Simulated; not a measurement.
# Ta2NiO2, a composed functional: a self-consistent calculation at fixed positions

Program: an electronic-structure code (development build), plane waves with its own PAW datasets. The cell is a crystal's, with a point defect. It was generated, and needn't be a real material.

## Input

Lengths are in Å, energies in eV and positions fractional. Keys for the starting density, mixing and convergence are left out.

```yaml
crystal:
  lattice:
    - [0.008433, 0.04479, 3.195137]
    - [-0.04532, -3.347243, -0.047636]
    - [5.589463, 1.725288, -1.559094]
  atoms:
    - { symbol: Ta, position: [0.386651, 0.362523, 0.712746] }
    - { symbol: Ta, position: [0.680884, 0.631297, 0.310674] }
    - { symbol: Ni, position: [0.064065, 0.993915, 0.00712] }
    - { symbol: O, position: [0.982447, 0.452423, 0.994825] }
    - { symbol: O, position: [0.809073, 0.796624, 0.669371] }
kpoints:
  mp_grid: { grid: [6, 6, 3], shift: [0.5, 0.0, 0.0] }
magnetization:
  spin_polarized: false
scf:
  occupations: { method: gaussian, width: 0.1119 }
  lower_state_search: "off"
hamiltonian:
  pseudopotentials: { kind: paw }
  xc: { exchange: { pbe: 0.19, slater: 0.81 }, correlation: vwn5 }
basis:
  ecutwfc: 420
```

## Result

- Free energy: -26401.9980 eV per cell, -5280.3996 eV per atom (its zero depends on the PAW datasets)
- Energy extrapolated to zero smearing: -26401.9855 eV per cell
- Valence electrons: 56
- k-points at the start of the run: 54
- Spin: not polarised

Electrons near each atom are the smooth valence density's integral over a sphere (radii in Å: Ta 1.40, Ni 1.38, O 0.95). The spheres may overlap, only waves up to 11 Å⁻¹ are summed, and the values aren't ionic charges.

| Atom | Electrons |
|---|---|
| Ta 1 | 11.28 |
| Ta 2 | 11.18 |
| Ni 3 | 19.65 |
| O 4 | 6.03 |
| O 5 | 5.83 |

Long-wave Fourier components of the smooth valence density, as its integral over the cell times exp(-iG·r), in electrons:

| h k l | d, Å | Re | Im |
|---|---|---|---|
| 0 0 1 | 5.569 | 12.8 | 4.55 |
| 0 1 -1 | 3.228 | 5.76 | -3.81 |
| 0 1 0 | 3.181 | 1.86 | 3.24 |
| 1 0 0 | 3.074 | 10.7 | 0.84 |
| 1 0 -1 | 3.067 | 12.4 | -6.73 |
| 0 0 2 | 2.785 | 5.45 | -2.81 |
| 0 1 -2 | 2.519 | 14.9 | 1.41 |
| 0 1 1 | 2.453 | 14.0 | -2.68 |
| 1 0 1 | 2.427 | 19.7 | -7.84 |
| 1 0 -2 | 2.416 | 20.7 | -4.88 |
| 1 -1 0 | 2.343 | 19.7 | -6.81 |
| 1 1 -1 | 2.278 | 19.6 | -4.71 |
| 1 -1 1 | 2.177 | 2.29 | -0.73 |
| 1 -1 -1 | 2.143 | 3.43 | -6.06 |

This state isn't known to be the ground state.
